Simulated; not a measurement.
# Ir2C2O6, PBE: a self-consistent calculation at fixed positions

Program: an electronic-structure code (development build), plane waves with its own PAW datasets. The cell is a known structure type with other elements put in, then strained and with its atoms displaced. It was generated, and needn't be a real material.

## Input

Lengths are in Å, energies in eV and positions fractional. Keys for the starting density, mixing and convergence are left out.

```yaml
crystal:
  lattice:
    - [4.84309, 0.029901, -0.00163]
    - [-2.39565, 4.197615, -0.007048]
    - [-2.414695, 1.379314, 5.295642]
  atoms:
    - { symbol: Ir, position: [0.997936, 0.000288, 0.994355] }
    - { symbol: Ir, position: [0.504501, 0.507432, 0.495576] }
    - { symbol: C, position: [0.248103, 0.752565, 0.748115] }
    - { symbol: C, position: [0.745845, 0.250328, 0.24499] }
    - { symbol: O, position: [0.522966, 0.750514, 0.749341] }
    - { symbol: O, position: [0.249598, 0.017138, 0.752205] }
    - { symbol: O, position: [0.982402, 0.481525, 0.751175] }
    - { symbol: O, position: [0.478607, 0.242522, 0.25519] }
    - { symbol: O, position: [0.757563, 0.983158, 0.251451] }
    - { symbol: O, position: [0.017379, 0.515998, 0.252797] }
kpoints:
  mp_grid: { grid: [5, 5, 4], shift: [0.0, 0.5, 0.5] }
magnetization:
  spin_polarized: false
scf:
  occupations: { method: fermi_dirac }
  lower_state_search: "off"
hamiltonian:
  pseudopotentials: { kind: paw }
  xc: pbe
basis:
  ecutwfc: 420
```

## Result

- Free energy: -27766.6550 eV per cell, -2776.6655 eV per atom (its zero depends on the PAW datasets)
- Energy extrapolated to zero smearing: -27766.5338 eV per cell
- Valence electrons: 78
- k-points at the start of the run: 50
- Spin: not polarised

Electrons near each atom are the smooth valence density's integral over a sphere (radii in Å: Ir 1.40, C 1.06, O 0.95). The spheres may overlap, only waves up to 11 Å⁻¹ are summed, and the values aren't ionic charges.

| Atom | Electrons |
|---|---|
| Ir 1 | 15.68 |
| Ir 2 | 15.67 |
| C 3 | 5.70 |
| C 4 | 5.73 |
| O 5 | 5.86 |
| O 6 | 5.92 |
| O 7 | 5.89 |
| O 8 | 5.90 |
| O 9 | 5.90 |
| O 10 | 5.88 |

Long-wave Fourier components of the smooth valence density, as its integral over the cell times exp(-iG·r), in electrons:

| h k l | d, Å | Re | Im |
|---|---|---|---|
| 0 0 1 | 5.297 | -0.18 | 0.11 |
| 1 0 0 | 4.077 | 0.26 | 0.57 |
| 0 1 0 | 4.075 | 0.30 | 0.48 |
| 1 -1 -1 | 4.038 | -0.02 | -0.17 |
| 1 0 -1 | 3.732 | 11.4 | -0.77 |
| 0 1 1 | 3.716 | 10.9 | 0.02 |
| 1 -1 0 | 3.699 | 11.1 | 0.27 |
| 0 1 -1 | 2.896 | 29.7 | -0.91 |
| 1 0 1 | 2.890 | 29.5 | 0.35 |
| 1 -1 -2 | 2.877 | 28.9 | -0.80 |
| 0 0 2 | 2.649 | -10.1 | 1.58 |
| 1 0 -2 | 2.542 | -0.33 | 0.20 |
| 0 1 2 | 2.533 | -0.04 | 0.56 |
| 1 -1 1 | 2.531 | 0.01 | 0.10 |

This state isn't known to be the ground state.
